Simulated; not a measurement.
# BeTe, a composed functional: a self-consistent calculation at fixed positions

Program: an electronic-structure code (development build), plane waves with its own PAW datasets. The cell matches entry 9008838 of the Crystallography Open Database, at 1.007 times its volume per atom.

## Input

Lengths are in Å, energies in eV and positions fractional. Keys for the starting density, mixing and convergence are left out.

```yaml
crystal:
  lattice:
    - [0.0, 2.776797, 2.776797]
    - [2.776797, 0.0, 2.776797]
    - [2.776797, 2.776797, 0.0]
  atoms:
    - { symbol: Be, position: [0.0, 0.0, 0.0] }
    - { symbol: Te, position: [0.25, 0.25, 0.25] }
kpoints:
  mp_grid: { grid: [3, 3, 3], shift: [0, 0, 0] }
magnetization:
  spin_polarized: false
scf:
  occupations: { method: fermi_dirac }
hamiltonian:
  pseudopotentials: { kind: paw }
  xc:
    exchange: pbe
    correlation: pbe
    exx: { coeff: 0.415, omega: 0.214 }
basis:
  ecutwfc: 420
```

## Result

The hybrid ran on the mesh above. Its free energy and density were then corrected to a 6×6×6 mesh, by adding the change that a PBE run showed between the two meshes.

- Free energy: -7081.3498 eV per cell, -3540.6749 eV per atom (its zero depends on the PAW datasets)
- Valence electrons: 18
- k-points at the start of the run: 4
- Spin: not polarised

Electrons near each atom are the smooth valence density's integral over a sphere (radii in Å: Be 1.31, Te 1.40). The spheres may overlap, only waves up to 11 Å⁻¹ are summed, and the values aren't ionic charges.

| Atom | Electrons |
|---|---|
| Be 1 | 2.01 |
| Te 2 | 14.34 |

Long-wave Fourier components of the smooth valence density, as its integral over the cell times exp(-iG·r), in electrons:

| h k l | d, Å | Re | Im |
|---|---|---|---|
| 0 0 1 | 3.206 | 0.66 | -9.96 |
| 0 1 0 | 3.206 | 0.66 | -9.96 |
| 1 0 0 | 3.206 | 0.66 | -9.96 |
| 1 1 1 | 3.206 | 0.66 | 9.96 |
| 0 1 1 | 2.777 | -8.35 | 0.00 |
| 1 0 1 | 2.777 | -8.35 | 0.00 |
| 1 1 0 | 2.777 | -8.35 | 0.00 |
| 0 1 -1 | 1.964 | 5.83 | 0.00 |
| 1 0 -1 | 1.964 | 5.83 | 0.00 |
| 1 1 2 | 1.964 | 5.83 | 0.00 |
| 1 2 1 | 1.964 | 5.83 | 0.00 |
| 1 -1 0 | 1.964 | 5.83 | 0.00 |
| 2 1 1 | 1.964 | 5.83 | 0.00 |
| 0 1 2 | 1.675 | -0.11 | 4.55 |

This state isn't known to be the ground state.
